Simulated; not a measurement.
# Se2LuCs, PBE: a self-consistent calculation at fixed positions

Program: an electronic-structure code (development build), plane waves with its own PAW datasets. The cell is a known structure type with other elements put in, then strained and with its atoms displaced. It was generated, and needn't be a real material.

## Input

Lengths are in Å, energies in eV and positions fractional. Keys for the starting density, mixing and convergence are left out.

```yaml
crystal:
  lattice:
    - [4.209816, -0.060337, 0.195598]
    - [-2.157161, 3.743747, -0.093531]
    - [0.407677, -2.466321, 8.088205]
  atoms:
    - { symbol: Se, position: [0.225719, 0.474755, 0.701074] }
    - { symbol: Se, position: [0.75348, 0.529458, 0.311096] }
    - { symbol: Lu, position: [0.493178, 0.01737, 0.495858] }
    - { symbol: Cs, position: [0.002545, 0.996205, 0.000537] }
kpoints:
  mp_grid: { grid: [5, 5, 3], shift: [0.0, 0.0, 0.5] }
magnetization:
  spin_polarized: false
scf:
  occupations: { method: fermi_dirac }
  lower_state_search: "off"
hamiltonian:
  pseudopotentials: { kind: paw }
  xc: pbe
basis:
  ecutwfc: 420
```

## Result

- Free energy: -31347.7664 eV per cell, -7836.9416 eV per atom (its zero depends on the PAW datasets)
- Energy extrapolated to zero smearing: -31347.7664 eV per cell
- Valence electrons: 66
- k-points at the start of the run: 38
- Spin: not polarised

Electrons near each atom are the smooth valence density's integral over a sphere (radii in Å: Se 1.40, Lu 1.40, Cs 1.40). The spheres may overlap, only waves up to 11 Å⁻¹ are summed, and the values aren't ionic charges.

| Atom | Electrons |
|---|---|
| Se 1 | 15.08 |
| Se 2 | 15.12 |
| Lu 3 | 22.70 |
| Cs 4 | 6.72 |

Long-wave Fourier components of the smooth valence density, as its integral over the cell times exp(-iG·r), in electrons:

| h k l | d, Å | Re | Im |
|---|---|---|---|
| 0 0 1 | 8.065 | -26.1 | -0.21 |
| 0 0 2 | 4.032 | 4.57 | 2.49 |
| 0 1 -1 | 3.667 | -10.3 | 2.77 |
| 1 -1 1 | 3.618 | -0.99 | 2.21 |
| 1 -1 0 | 3.613 | -12.4 | -2.85 |
| 1 0 0 | 3.612 | -12.5 | -0.73 |
| 0 1 0 | 3.553 | -1.30 | -1.64 |
| 1 0 -1 | 3.383 | -0.65 | -2.09 |
| 1 0 1 | 3.216 | 42.0 | 1.72 |
| 0 1 -2 | 3.158 | 40.3 | -1.47 |
| 1 -1 2 | 3.058 | -1.22 | -3.65 |
| 1 -1 -1 | 3.049 | 40.2 | 4.41 |
| 0 1 1 | 2.952 | -3.34 | 0.93 |
| 1 0 -2 | 2.786 | -2.21 | 1.80 |

This state isn't known to be the ground state.
